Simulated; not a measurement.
# Ga9Pt4Li3, a composed functional: a self-consistent calculation at fixed positions

Program: an electronic-structure code (development build), plane waves with its own PAW datasets. The system is an isolated atom, molecule or cluster in a periodic box.

## Input

Lengths are in Å, energies in eV and positions fractional. Keys for the starting density, mixing and convergence are left out.

```yaml
crystal:
  lattice:
    - [15.319071, 0.0, 0.0]
    - [0.0, 15.319071, 0.0]
    - [0.0, 0.0, 15.319071]
  atoms:
    - { symbol: Ga, position: [0.5, 0.5, 0.5] }
    - { symbol: Pt, position: [0.593727745, 0.593727745, 0.593727745] }
    - { symbol: Ga, position: [0.687455489, 0.5, 0.5] }
    - { symbol: Pt, position: [0.406272255, 0.593727745, 0.406272255] }
    - { symbol: Pt, position: [0.593727745, 0.406272255, 0.406272255] }
    - { symbol: Pt, position: [0.406272255, 0.406272255, 0.593727745] }
    - { symbol: Li, position: [0.406272255, 0.406272255, 0.406272255] }
    - { symbol: Ga, position: [0.5, 0.5, 0.312544511] }
    - { symbol: Ga, position: [0.5, 0.312544511, 0.5] }
    - { symbol: Ga, position: [0.5, 0.5, 0.687455489] }
    - { symbol: Ga, position: [0.312544511, 0.5, 0.5] }
    - { symbol: Ga, position: [0.5, 0.687455489, 0.5] }
    - { symbol: Li, position: [0.593727745, 0.593727745, 0.406272255] }
    - { symbol: Li, position: [0.593727745, 0.406272255, 0.593727745] }
    - { symbol: Ga, position: [0.687455489, 0.312544511, 0.5] }
    - { symbol: Ga, position: [0.5, 0.687455489, 0.312544511] }
kpoints:
  mp_grid: { grid: [1, 1, 1], shift: [0.0, 0.0, 0.0] }
magnetization:
  spin_polarized: true
scf:
  occupations: { method: fermi_dirac, width: 0.062 }
hamiltonian:
  pseudopotentials: { kind: paw }
  xc: { exchange: r2scan, correlation: pbesol }
total_charge: 1
basis:
  ecutwfc: 500
```

## Result

- Free energy: -84964.7055 eV per cell, -5310.2941 eV per atom (its zero depends on the PAW datasets)
- Energy extrapolated to zero smearing: -84964.6697 eV per cell
- Valence electrons: 197
- k-points at the start of the run: 1
- Spin: collinear
- Total spin moment of the cell: about -3.2 μB

Electrons near each atom are the smooth valence density's integral over a sphere (radii in Å: Ga 1.40, Pt 1.40, Li 1.40). The spheres may overlap, only waves up to 11 Å⁻¹ are summed, and the values aren't ionic charges. The spin moments are the program's own, from other spheres that don't overlap.

| Atom | Electrons | Spin moment, μB |
|---|---|---|
| Ga 1 | 12.48 | -0.03 |
| Pt 2 | 17.06 | -0.04 |
| Ga 3 | 12.02 | -0.07 |
| Pt 4 | 17.19 | -0.14 |
| Pt 5 | 17.19 | -0.10 |
| Pt 6 | 17.07 | -0.04 |
| Li 7 | 2.86 | -0.03 |
| Ga 8 | 12.02 | -0.10 |
| Ga 9 | 12.03 | -0.06 |
| Ga 10 | 11.90 | -0.01 |
| Ga 11 | 11.90 | -0.02 |
| Ga 12 | 11.94 | -0.07 |
| Li 13 | 3.00 | -0.07 |
| Li 14 | 3.00 | -0.07 |
| Ga 15 | 11.77 | -0.12 |
| Ga 16 | 11.78 | -0.13 |

Long-wave Fourier components of the smooth valence density, as its integral over the cell times exp(-iG·r), in electrons:

| h k l | d, Å | Re | Im |
|---|---|---|---|
| 0 0 1 | 15.319 | -157 | -13.4 |
| 0 1 0 | 15.319 | -149 | -1.59 |
| 1 0 0 | 15.319 | -157 | 13.4 |
| 0 1 1 | 10.832 | 128 | 14.1 |
| 0 1 -1 | 10.832 | 105 | 2.63 |
| 1 0 1 | 10.832 | 119 | -0.06 |
| 1 0 -1 | 10.832 | 121 | -25.7 |
| 1 1 0 | 10.832 | 127 | -11.6 |
| 1 -1 0 | 10.832 | 107 | -0.08 |
| 1 1 1 | 8.845 | -108 | -11.3 |
| 1 1 -1 | 8.845 | -87.1 | 20.1 |
| 1 -1 1 | 8.845 | -66.2 | 11.4 |
| 1 -1 -1 | 8.845 | -89.9 | 1.73 |
| 0 0 2 | 7.660 | 75.5 | 11.0 |

This state isn't known to be the ground state.
